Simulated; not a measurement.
# MnCe2Sb, PBE with spin-orbit coupling: a self-consistent calculation at fixed positions

Program: an electronic-structure code (development build), plane waves with its own PAW datasets. The cell is a known structure type with other elements put in, then strained and with its atoms displaced. It was generated, and needn't be a real material.

## Input

Lengths are in Å, energies in eV and positions fractional. Keys for the starting density, mixing and convergence are left out.

```yaml
crystal:
  lattice:
    - [0.133191, 3.597063, 3.558016]
    - [3.787941, 0.044944, 3.646263]
    - [3.708989, 3.606357, 0.123896]
  atoms:
    - { symbol: Mn, position: [0.994354, 0.994447, 0.012076], spin: 4.5, spin_axis: [0.71675, 0.69692, 0.02394] }
    - { symbol: Ce, position: [0.253479, 0.257367, 0.249891], spin: -1, spin_axis: [0.71675, 0.69692, 0.02394] }
    - { symbol: Ce, position: [0.761056, 0.762082, 0.722878], spin: 1, spin_axis: [0.71675, 0.69692, 0.02394] }
    - { symbol: Sb, position: [0.521441, 0.491606, 0.496976] }
kpoints:
  mp_grid: { grid: [5, 4, 5], shift: [0.5, 0.0, 0.5] }
magnetization:
  noncollinear: true
  spin_orbit: true
scf:
  occupations: { method: gaussian, width: 0.0273 }
hamiltonian:
  pseudopotentials: { kind: paw_fr }
  xc: pbe
basis:
  ecutwfc: 420
```

## Result

- Free energy: -23549.3621 eV per cell, -5887.3405 eV per atom (its zero depends on the PAW datasets)
- Energy extrapolated to zero smearing: -23549.3606 eV per cell
- Valence electrons: 54
- k-points at the start of the run: 100
- Spin: spinor wavefunctions
- Total spin moment of the cell: about (0.1, 0.0, -0.5) μB

Electrons near each atom are the smooth valence density's integral over a sphere (radii in Å: Mn 1.40, Ce 1.40, Sb 1.40). The spheres may overlap, only waves up to 11 Å⁻¹ are summed, and the values aren't ionic charges. The spin moments are the program's own, under a smooth weight round each atom that overlaps its neighbours', so an atom can show some of a neighbour's spin and they needn't add up to the total.

| Atom | Electrons | Spin moment (x, y, z), μB |
|---|---|---|
| Mn 1 | 14.24 | 0.69, -0.13, -2.68 |
| Ce 2 | 9.51 | -0.20, 0.04, 0.79 |
| Ce 3 | 9.51 | -0.20, 0.04, 0.80 |
| Sb 4 | 13.36 | 0.01, 0.00, -0.03 |

Long-wave Fourier components of the smooth valence density, as its integral over the cell times exp(-iG·r), in electrons:

| h k l | d, Å | Re | Im |
|---|---|---|---|
| 1 1 1 | 4.270 | 1.75 | 0.63 |
| 0 1 0 | 4.200 | 1.29 | -0.17 |
| 0 0 1 | 4.080 | -0.12 | -1.25 |
| 1 0 0 | 4.067 | 1.56 | 1.90 |
| 0 1 1 | 3.677 | 9.66 | -0.04 |
| 1 0 1 | 3.579 | 9.70 | -2.15 |
| 1 1 0 | 3.536 | 9.81 | 1.25 |
| 1 2 1 | 2.627 | 24.4 | -0.38 |
| 1 1 2 | 2.583 | 23.8 | -0.68 |
| 1 -1 0 | 2.546 | 23.3 | -1.32 |
| 2 1 1 | 2.527 | 23.1 | -1.64 |
| 0 1 -1 | 2.503 | 22.8 | 0.36 |
| 1 0 -1 | 2.477 | 22.4 | -0.92 |
| 1 2 2 | 2.252 | 1.14 | -0.48 |

This state isn't known to be the ground state. An open f shell has many self-consistent states, and a run often ends in a higher one.
